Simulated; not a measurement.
# Sc6RhTe2, PBE: a self-consistent calculation at fixed positions

Program: an electronic-structure code (development build), plane waves with its own PAW datasets. The cell is strained, with displaced atoms. It was generated, and needn't be a real material.

## Input

Lengths are in Å, energies in eV and positions fractional. Keys for the starting density, mixing and convergence are left out.

```yaml
crystal:
  lattice:
    - [3.86896, 6.614903, -0.000977]
    - [-3.880415, 6.621517, 0.107073]
    - [-0.05373, 0.03046, 3.763416]
  atoms:
    - { symbol: Sc, position: [0.239886, 0.765876, 0.991065] }
    - { symbol: Sc, position: [0.74547, 0.020286, 0.980261] }
    - { symbol: Sc, position: [0.983582, 0.259373, 0.98624] }
    - { symbol: Sc, position: [0.599419, 0.396955, 0.491323] }
    - { symbol: Sc, position: [0.390441, 0.009318, 0.4784] }
    - { symbol: Sc, position: [0.004962, 0.613882, 0.496924] }
    - { symbol: Rh, position: [0.990724, 0.996635, 0.465048] }
    - { symbol: Te, position: [0.345626, 0.334394, 0.966236] }
    - { symbol: Te, position: [0.667418, 0.669799, 0.017067] }
kpoints:
  mp_grid: { grid: [3, 3, 5], shift: [0.0, 0.5, 0.0] }
magnetization:
  spin_polarized: false
scf:
  occupations: { method: fermi_dirac }
  lower_state_search: "off"
hamiltonian:
  pseudopotentials: { kind: paw }
  xc: pbe
basis:
  ecutwfc: 420
```

## Result

- Free energy: -33184.6325 eV per cell, -3687.1814 eV per atom (its zero depends on the PAW datasets)
- Energy extrapolated to zero smearing: -33184.4756 eV per cell
- Valence electrons: 115
- k-points at the start of the run: 23
- Spin: not polarised

Electrons near each atom are the smooth valence density's integral over a sphere (radii in Å: Sc 1.40, Rh 1.40, Te 1.40). The spheres may overlap, only waves up to 11 Å⁻¹ are summed, and the values aren't ionic charges.

| Atom | Electrons |
|---|---|
| Sc 1 | 9.66 |
| Sc 2 | 9.74 |
| Sc 3 | 9.62 |
| Sc 4 | 9.60 |
| Sc 5 | 9.51 |
| Sc 6 | 9.53 |
| Rh 7 | 16.42 |
| Te 8 | 14.33 |
| Te 9 | 14.29 |

Long-wave Fourier components of the smooth valence density, as its integral over the cell times exp(-iG·r), in electrons:

| h k l | d, Å | Re | Im |
|---|---|---|---|
| 0 1 0 | 6.690 | 6.15 | -0.82 |
| 1 0 0 | 6.682 | 4.78 | 1.76 |
| 1 1 0 | 6.618 | 7.88 | 2.65 |
| 1 -1 0 | 3.873 | 16.2 | -3.65 |
| 1 2 0 | 3.836 | 18.7 | -1.55 |
| 2 1 0 | 3.831 | 18.9 | 2.02 |
| 0 0 1 | 3.762 | 9.51 | -1.20 |
| 0 2 0 | 3.345 | 3.79 | 0.23 |
| 2 0 0 | 3.341 | 5.95 | 2.01 |
| 0 1 1 | 3.325 | -7.36 | -3.61 |
| 2 2 0 | 3.309 | 2.92 | 3.35 |
| 1 0 -1 | 3.301 | -12.9 | 2.87 |
| 1 1 1 | 3.293 | -12.6 | -3.54 |
| 1 0 1 | 3.256 | -8.89 | -0.59 |

This state isn't known to be the ground state.
